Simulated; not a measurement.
# Hg2I2, PBE: a self-consistent calculation at fixed positions

Program: an electronic-structure code (development build), plane waves with its own PAW datasets. The cell is a known structure type with other elements put in, at an estimated volume. It was generated, and needn't be a real material.

## Input

Lengths are in Å, energies in eV and positions fractional. Keys for the starting density, mixing and convergence are left out.

```yaml
crystal:
  lattice:
    - [4.529749, 0.0, 0.0]
    - [2.264875, -6.403103, 0.0]
    - [0.0, 0.0, -5.193848]
  atoms:
    - { symbol: Hg, position: [0.392, 0.216, 0.75] }
    - { symbol: Hg, position: [0.608, 0.784, 0.25] }
    - { symbol: I, position: [0.133, 0.734, 0.75] }
    - { symbol: I, position: [0.867, 0.266, 0.25] }
kpoints:
  mp_grid: { grid: [4, 3, 4], shift: [0.5, 0.0, 0.5] }
magnetization:
  spin_polarized: false
scf:
  occupations: { method: fermi_dirac, width: 0.0142 }
  lower_state_search: "off"
hamiltonian:
  pseudopotentials: { kind: paw }
  xc: pbe
basis:
  ecutwfc: 420
```

## Result

- Free energy: -42652.6247 eV per cell, -10663.1562 eV per atom (its zero depends on the PAW datasets)
- Energy extrapolated to zero smearing: -42652.6242 eV per cell
- Valence electrons: 74
- k-points at the start of the run: 12
- Spin: not polarised

Electrons near each atom are the smooth valence density's integral over a sphere (radii in Å: Hg 1.40, I 1.40). The spheres may overlap, only waves up to 11 Å⁻¹ are summed, and the values aren't ionic charges.

| Atom | Electrons |
|---|---|
| Hg 1 | 18.38 |
| Hg 2 | 18.38 |
| I 3 | 14.97 |
| I 4 | 14.97 |

Long-wave Fourier components of the smooth valence density, as its integral over the cell times exp(-iG·r), in electrons:

| h k l | d, Å | Re | Im |
|---|---|---|---|
| 0 1 0 | 6.403 | 4.56 | 0.00 |
| 1 0 0 | 4.271 | -7.04 | 0.00 |
| 1 1 0 | 4.271 | -7.04 | 0.00 |
| 0 1 1 | 4.034 | 4.86 | 0.00 |
| 0 1 -1 | 4.034 | -4.86 | 0.00 |
| 1 0 1 | 3.299 | 33.0 | 0.00 |
| 1 0 -1 | 3.299 | -33.0 | 0.00 |
| 1 1 1 | 3.299 | -33.0 | 0.00 |
| 1 1 -1 | 3.299 | 33.0 | 0.00 |
| 0 2 0 | 3.202 | -44.8 | 0.00 |
| 1 2 0 | 3.107 | -5.14 | 0.00 |
| 1 -1 0 | 3.107 | -5.14 | 0.00 |
| 0 2 1 | 2.725 | 13.2 | 0.00 |
| 0 2 -1 | 2.725 | -13.2 | 0.00 |

This state isn't known to be the ground state.
